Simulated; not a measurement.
# O2NaTl, PBE: a self-consistent calculation at fixed positions

Program: an electronic-structure code (development build), plane waves with its own PAW datasets. The cell is strained, with displaced atoms. It was generated, and needn't be a real material.

## Input

Lengths are in Å, energies in eV and positions fractional. Keys for the starting density, mixing and convergence are left out.

```yaml
crystal:
  lattice:
    - [1.71005, 2.907763, 0.018082]
    - [-1.733532, 2.92132, 0.013747]
    - [0.014946, -1.912857, 5.478603]
  atoms:
    - { symbol: O, position: [0.165838, 0.194535, 0.734417] }
    - { symbol: O, position: [0.708519, 0.709087, 0.246632] }
    - { symbol: Na, position: [0.546805, 0.411047, 0.461939] }
    - { symbol: Tl, position: [0.968291, 0.097163, 0.003549] }
kpoints:
  mp_grid: { grid: [6, 6, 4], shift: [0.0, 0.0, 0.5] }
magnetization:
  spin_polarized: false
scf:
  occupations: { method: fermi_dirac }
  lower_state_search: "off"
hamiltonian:
  pseudopotentials: { kind: paw }
  xc: pbe
basis:
  ecutwfc: 420
```

## Result

- Free energy: -14063.6118 eV per cell, -3515.9030 eV per atom (its zero depends on the PAW datasets)
- Energy extrapolated to zero smearing: -14063.6104 eV per cell
- Valence electrons: 34
- k-points at the start of the run: 72
- Spin: not polarised

Electrons near each atom are the smooth valence density's integral over a sphere (radii in Å: O 0.95, Na 1.40, Tl 1.40). The spheres may overlap, only waves up to 11 Å⁻¹ are summed, and the values aren't ionic charges.

| Atom | Electrons |
|---|---|
| O 1 | 5.57 |
| O 2 | 5.60 |
| Na 3 | 8.61 |
| Tl 4 | 11.42 |

Long-wave Fourier components of the smooth valence density, as the integral over the cell of the density times exp(-iG·r), in electrons:

| h k l | d, Å | Re | Im |
|---|---|---|---|
| 0 0 1 | 5.489 | 2.15 | -2.11 |
| 0 1 0 | 2.929 | 0.28 | -7.15 |
| 1 0 0 | 2.912 | 1.30 | 3.72 |
| 1 1 -1 | 2.864 | -1.48 | -3.33 |
| 0 1 -1 | 2.795 | 3.15 | -3.54 |
| 1 0 -1 | 2.774 | 3.70 | -4.70 |
| 1 1 0 | 2.757 | 5.59 | -6.15 |
| 0 0 2 | 2.744 | 3.57 | 1.67 |
| 0 1 1 | 2.415 | 15.5 | 3.80 |
| 1 0 1 | 2.409 | 17.8 | 3.82 |
| 1 1 -2 | 2.366 | 16.8 | 0.93 |
| 0 1 -2 | 2.204 | -1.57 | -2.87 |
| 1 1 1 | 2.195 | 0.21 | -3.66 |
| 1 0 -2 | 2.191 | 0.00 | 4.98 |

This state isn't known to be the ground state.
